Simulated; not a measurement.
# O8Zn2Ag4Ge2, a composed functional: a self-consistent calculation at fixed positions

Program: an electronic-structure code (development build), plane waves with its own PAW datasets. The cell matches entry 1509810 of the Crystallography Open Database, at 1.008 times its volume per atom.

## Input

Lengths are in Å, energies in eV and positions fractional. Keys for the starting density, mixing and convergence are left out.

```yaml
crystal:
  lattice:
    - [7.14558, 0.0, 0.0]
    - [0.0, 5.624886, 0.0]
    - [0.023677, 0.0, 5.515226]
  atoms:
    - { symbol: O, position: [0.265, 0.773, 0.337] }
    - { symbol: O, position: [0.765, 0.227, 0.837] }
    - { symbol: Zn, position: [0.014, 0.189, 0.004] }
    - { symbol: Zn, position: [0.514, 0.811, 0.504] }
    - { symbol: O, position: [0.737, 0.647, 0.427] }
    - { symbol: O, position: [0.237, 0.353, 0.927] }
    - { symbol: O, position: [0.537, 0.109, 0.391] }
    - { symbol: O, position: [0.037, 0.891, 0.891] }
    - { symbol: Ag, position: [0.75, 0.698, 0.0] }
    - { symbol: Ag, position: [0.25, 0.302, 0.5] }
    - { symbol: Ge, position: [0.261, 0.684, 0.001] }
    - { symbol: Ge, position: [0.761, 0.316, 0.501] }
    - { symbol: O, position: [0.927, 0.167, 0.334] }
    - { symbol: O, position: [0.427, 0.833, 0.834] }
    - { symbol: Ag, position: [0.501, 0.199, 0.012] }
    - { symbol: Ag, position: [0.001, 0.801, 0.512] }
kpoints:
  mp_grid: { grid: [3, 3, 3], shift: [0.0, 0.0, 0.0] }
magnetization:
  spin_polarized: false
scf:
  occupations: { method: cold, width: 0.0439 }
  lower_state_search: "off"
hamiltonian:
  pseudopotentials: { kind: paw }
  xc: { exchange: r2scan, correlation: pbe }
basis:
  ecutwfc: 500
```

## Result

- Free energy: -50211.6315 eV per cell, -3138.2270 eV per atom (its zero depends on the PAW datasets)
- Energy extrapolated to zero smearing: -50211.6339 eV per cell
- Valence electrons: 176
- k-points at the start of the run: 10
- Spin: not polarised

Electrons near each atom are the smooth valence density's integral over a sphere (radii in Å: O 0.95, Zn 1.40, Ag 1.40, Ge 1.40). The spheres may overlap, only waves up to 11 Å⁻¹ are summed, and the values aren't ionic charges.

| Atom | Electrons |
|---|---|
| O 1 | 5.66 |
| O 2 | 5.66 |
| Zn 3 | 12.24 |
| Zn 4 | 12.24 |
| O 5 | 5.71 |
| O 6 | 5.71 |
| O 7 | 5.71 |
| O 8 | 5.71 |
| Ag 9 | 17.82 |
| Ag 10 | 17.82 |
| Ge 11 | 13.80 |
| Ge 12 | 13.80 |
| O 13 | 5.79 |
| O 14 | 5.79 |
| Ag 15 | 18.18 |
| Ag 16 | 18.18 |

Long-wave Fourier components of the smooth valence density, as its integral over the cell times exp(-iG·r), in electrons:

| h k l | d, Å | Re | Im |
|---|---|---|---|
| 0 1 0 | 5.625 | 7.20 | 0.00 |
| 1 1 0 | 4.420 | -2.55 | 6.48 |
| 1 -1 0 | 4.420 | 2.55 | -6.48 |
| 1 0 1 | 4.375 | -7.22 | 0.26 |
| 1 0 -1 | 4.357 | -9.37 | -2.55 |
| 0 1 1 | 3.938 | -1.98 | -0.97 |
| 0 1 -1 | 3.938 | 1.98 | -0.97 |
| 2 0 0 | 3.573 | -7.00 | 2.96 |
| 1 1 1 | 3.453 | 0.99 | 3.47 |
| 1 -1 1 | 3.453 | 0.99 | 3.47 |
| 1 1 -1 | 3.445 | 2.48 | 0.92 |
| 1 -1 -1 | 3.445 | 2.48 | 0.92 |
| 2 1 0 | 3.016 | 43.1 | -0.66 |
| 2 -1 0 | 3.016 | 43.1 | -0.66 |

This state isn't known to be the ground state.
